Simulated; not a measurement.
# Sc2Ge2Au2, HSE06: a self-consistent calculation at fixed positions

Program: an electronic-structure code (development build), plane waves with its own PAW datasets. The cell is strained, with displaced atoms. It was generated, and needn't be a real material.

## Input

Lengths are in Å, energies in eV and positions fractional. Keys for the starting density, mixing and convergence are left out.

```yaml
crystal:
  lattice:
    - [2.104332, 3.678325, 0.014297]
    - [-2.176099, 3.71976, -0.001883]
    - [0.02571, 0.011388, 6.697204]
  atoms:
    - { symbol: Sc, position: [0.983092, 0.006826, 0.998053] }
    - { symbol: Sc, position: [0.975727, 0.993256, 0.491777] }
    - { symbol: Ge, position: [0.344194, 0.333976, 0.306203] }
    - { symbol: Ge, position: [0.676976, 0.667011, 0.805298] }
    - { symbol: Au, position: [0.295527, 0.373454, 0.696414] }
    - { symbol: Au, position: [0.644931, 0.687459, 0.20105] }
kpoints:
  mp_grid: { grid: [3, 3, 2], shift: [0, 0, 0] }
magnetization:
  spin_polarized: false
scf:
  occupations: { method: fermi_dirac }
hamiltonian:
  pseudopotentials: { kind: paw }
  xc: hse06
basis:
  ecutwfc: 420
```

## Result

The hybrid ran on the mesh above. Its free energy and density were then corrected to a 5×5×3 mesh, by adding the change that a PBE run showed between the two meshes.

- Free energy: -39172.3317 eV per cell, -6528.7220 eV per atom (its zero depends on the PAW datasets)
- Valence electrons: 88
- k-points at the start of the run: 10
- Spin: not polarised

Electrons near each atom are the smooth valence density's integral over a sphere (radii in Å: Sc 1.40, Ge 1.40, Au 1.40). The spheres may overlap, only waves up to 11 Å⁻¹ are summed, and the values aren't ionic charges.

| Atom | Electrons |
|---|---|
| Sc 1 | 9.53 |
| Sc 2 | 9.57 |
| Ge 3 | 13.30 |
| Ge 4 | 13.30 |
| Au 5 | 18.21 |
| Au 6 | 18.21 |

Long-wave Fourier components of the smooth valence density, as the integral over the cell of the density times exp(-iG·r), in electrons:

| h k l | d, Å | Re | Im |
|---|---|---|---|
| 0 0 1 | 6.697 | -0.53 | -0.50 |
| 0 1 0 | 3.736 | -11.0 | 2.95 |
| 1 1 0 | 3.699 | -9.64 | 2.72 |
| 1 0 0 | 3.674 | -8.50 | 0.30 |
| 0 0 2 | 3.349 | -22.5 | -1.22 |
| 0 1 -1 | 3.269 | -1.54 | 15.9 |
| 0 1 1 | 3.256 | 4.55 | 8.00 |
| 1 1 1 | 3.242 | -4.32 | -15.1 |
| 1 1 -1 | 3.233 | 3.99 | -12.5 |
| 1 0 1 | 3.232 | 3.70 | 17.4 |
| 1 0 -1 | 3.210 | -4.99 | 7.80 |
| 0 1 -2 | 2.500 | 24.5 | -3.43 |
| 0 1 2 | 2.487 | 26.1 | -0.55 |
| 1 1 2 | 2.487 | 24.2 | 2.00 |

This state isn't known to be the ground state.
